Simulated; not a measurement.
# ThSb, r2SCAN: a self-consistent calculation at fixed positions

Program: an electronic-structure code (development build), plane waves with its own PAW datasets. The cell is a known structure type with other elements put in, then strained and with its atoms displaced. It was generated, and needn't be a real material.

## Input

Lengths are in Å, energies in eV and positions fractional. Keys for the starting density, mixing and convergence are left out.

```yaml
crystal:
  lattice:
    - [-0.001371, 3.169687, 3.156167]
    - [3.137003, -0.002606, 3.157403]
    - [3.130654, 3.164573, 0.003742]
  atoms:
    - { symbol: Th, position: [0.056938, 0.97903, 0.9307] }
    - { symbol: Sb, position: [0.559741, 0.436927, 0.382138] }
kpoints:
  mp_grid: { grid: [5, 5, 5], shift: [0.0, 0.5, 0.5] }
magnetization:
  spin_polarized: false
scf:
  occupations: { method: fermi_dirac }
  lower_state_search: "off"
hamiltonian:
  pseudopotentials: { kind: paw }
  xc: r2scan
basis:
  ecutwfc: 500
```

## Result

- Free energy: -19745.3721 eV per cell, -9872.6860 eV per atom (its zero depends on the PAW datasets)
- Energy extrapolated to zero smearing: -19745.3441 eV per cell
- Valence electrons: 27
- k-points at the start of the run: 63
- Spin: not polarised

Electrons near each atom are the smooth valence density's integral over a sphere (radii in Å: Th 1.40, Sb 1.40). The spheres may overlap, only waves up to 11 Å⁻¹ are summed, and the values aren't ionic charges.

| Atom | Electrons |
|---|---|
| Th 1 | 8.53 |
| Sb 2 | 13.46 |

Long-wave Fourier components of the smooth valence density, as its integral over the cell times exp(-iG·r), in electrons:

| h k l | d, Å | Re | Im |
|---|---|---|---|
| 0 1 0 | 3.644 | -4.31 | -3.33 |
| 1 0 0 | 3.642 | -4.70 | 1.95 |
| 1 1 1 | 3.640 | -2.30 | -6.08 |
| 0 0 1 | 3.634 | -2.85 | -4.78 |
| 1 0 1 | 3.168 | 12.9 | 3.65 |
| 1 1 0 | 3.155 | 13.3 | -0.74 |
| 0 1 1 | 3.135 | 7.32 | 10.6 |
| 2 1 1 | 2.236 | 7.86 | 2.26 |
| 0 1 -1 | 2.235 | 7.88 | -2.75 |
| 1 -1 0 | 2.231 | 6.20 | -5.40 |
| 1 1 2 | 2.226 | 1.77 | 7.59 |
| 1 2 1 | 2.225 | 4.21 | 6.61 |
| 1 0 -1 | 2.222 | 4.03 | -7.08 |
| 2 0 1 | 1.909 | -4.64 | -0.15 |

This state isn't known to be the ground state.
